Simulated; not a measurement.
# Ba2I2OF, r2SCAN: a self-consistent calculation at fixed positions

Program: an electronic-structure code (development build), plane waves with its own PAW datasets. The cell is a crystal's, with a point defect. It was generated, and needn't be a real material.

## Input

Lengths are in Å, energies in eV and positions fractional. Keys for the starting density, mixing and convergence are left out.

```yaml
crystal:
  lattice:
    - [4.656316, -0.022471, -0.015999]
    - [-0.022471, 4.640339, -0.015325]
    - [-0.027371, -0.026218, 7.996239]
  atoms:
    - { symbol: Ba, position: [0.231653, 0.231946, 0.183996] }
    - { symbol: Ba, position: [0.734147, 0.737738, 0.806976] }
    - { symbol: I, position: [0.244425, 0.268891, 0.666327] }
    - { symbol: I, position: [0.747978, 0.754096, 0.37911] }
    - { symbol: O, position: [0.753786, 0.282047, 0.002279] }
    - { symbol: F, position: [0.260403, 0.723445, 0.984078] }
kpoints:
  mp_grid: { grid: [4, 4, 3], shift: [0.0, 0.5, 0.0] }
magnetization:
  spin_polarized: false
scf:
  occupations: { method: fermi_dirac, width: 0.1452 }
  lower_state_search: "off"
hamiltonian:
  pseudopotentials: { kind: paw }
  xc: r2scan
basis:
  ecutwfc: 500
```

## Result

- Free energy: -28372.3207 eV per cell, -4728.7201 eV per atom (its zero depends on the PAW datasets)
- Energy extrapolated to zero smearing: -28372.1397 eV per cell
- Valence electrons: 67
- k-points at the start of the run: 24
- Spin: not polarised

Electrons near each atom are the smooth valence density's integral over a sphere (radii in Å: Ba 1.40, I 1.40, O 0.95, F 0.96). The spheres may overlap, only waves up to 11 Å⁻¹ are summed, and the values aren't ionic charges.

| Atom | Electrons |
|---|---|
| Ba 1 | 7.31 |
| Ba 2 | 7.36 |
| I 3 | 15.15 |
| I 4 | 15.14 |
| O 5 | 5.46 |
| F 6 | 6.71 |

Long-wave Fourier components of the smooth valence density, as its integral over the cell times exp(-iG·r), in electrons:

| h k l | d, Å | Re | Im |
|---|---|---|---|
| 0 0 1 | 7.996 | -0.25 | 3.57 |
| 1 0 0 | 4.656 | 0.09 | -0.88 |
| 0 1 0 | 4.640 | -3.21 | 1.15 |
| 1 0 -1 | 4.036 | -10.9 | -3.41 |
| 0 1 -1 | 4.025 | -10.5 | 0.40 |
| 1 0 1 | 4.012 | 10.2 | -4.58 |
| 0 1 1 | 4.002 | 7.54 | -4.62 |
| 0 0 2 | 3.998 | -1.54 | 2.30 |
| 1 -1 0 | 3.303 | 19.4 | 2.69 |
| 1 1 0 | 3.271 | -19.0 | -1.02 |
| 1 -1 -1 | 3.053 | -18.5 | -1.88 |
| 1 -1 1 | 3.052 | -21.1 | 0.76 |
| 1 0 -2 | 3.044 | 22.3 | 5.43 |
| 0 1 -2 | 3.039 | 23.8 | 5.54 |

This state isn't known to be the ground state.
